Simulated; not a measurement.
# Zn2Pd2Sr, PBE0: a self-consistent calculation at fixed positions

Program: an electronic-structure code (development build), plane waves with its own PAW datasets. The cell is a known structure type with other elements put in, at an estimated volume. It was generated, and needn't be a real material.

## Input

Lengths are in Å, energies in eV and positions fractional. Keys for the starting density, mixing and convergence are left out.

```yaml
crystal:
  lattice:
    - [0.0, 4.15807, 0.0]
    - [4.15807, 0.0, 0.0]
    - [2.079035, 2.079035, -4.764475]
  atoms:
    - { symbol: Zn, position: [0.386, 0.386, 0.228] }
    - { symbol: Zn, position: [0.614, 0.614, 0.772] }
    - { symbol: Pd, position: [0.75, 0.25, 0.5] }
    - { symbol: Pd, position: [0.25, 0.75, 0.5] }
    - { symbol: Sr, position: [0.0, 0.0, 0.0] }
kpoints:
  mp_grid: { grid: [3, 3, 3], shift: [0, 0, 0] }
magnetization:
  spin_polarized: false
scf:
  occupations: { method: fermi_dirac }
hamiltonian:
  pseudopotentials: { kind: paw }
  xc: pbe0
basis:
  ecutwfc: 420
```

## Result

The hybrid ran on the mesh above. Its free energy and density were then corrected to a 5×5×4 mesh, by adding the change that a PBE run showed between the two meshes.

- Free energy: -24135.8966 eV per cell, -4827.1793 eV per atom (its zero depends on the PAW datasets)
- Valence electrons: 70
- k-points at the start of the run: 6
- Spin: not polarised

Electrons near each atom are the smooth valence density's integral over a sphere (radii in Å: Zn 1.40, Pd 1.40, Sr 1.40). The spheres may overlap, only waves up to 11 Å⁻¹ are summed, and the values aren't ionic charges.

| Atom | Electrons |
|---|---|
| Zn 1 | 11.86 |
| Zn 2 | 11.86 |
| Pd 3 | 17.54 |
| Pd 4 | 17.54 |
| Sr 5 | 8.23 |

Long-wave Fourier components of the smooth valence density, as its integral over the cell times exp(-iG·r), in electrons:

| h k l | d, Å | Re | Im |
|---|---|---|---|
| 0 0 1 | 4.764 | -20.3 | 0.00 |
| 0 1 0 | 3.811 | -8.41 | 0.00 |
| 0 1 1 | 3.811 | -8.41 | 0.00 |
| 1 0 0 | 3.811 | -8.41 | 0.00 |
| 1 0 1 | 3.811 | -8.41 | 0.00 |
| 1 1 1 | 2.940 | -1.69 | 0.00 |
| 1 -1 0 | 2.940 | -1.68 | 0.00 |
| 0 1 2 | 2.524 | 11.9 | 0.00 |
| 0 1 -1 | 2.524 | 11.9 | 0.00 |
| 1 0 2 | 2.524 | 11.9 | 0.00 |
| 1 0 -1 | 2.524 | 11.9 | 0.00 |
| 1 1 0 | 2.502 | 25.4 | 0.00 |
| 1 1 2 | 2.502 | 25.4 | 0.00 |
| 1 -1 1 | 2.502 | 25.4 | 0.00 |

This state isn't known to be the ground state.
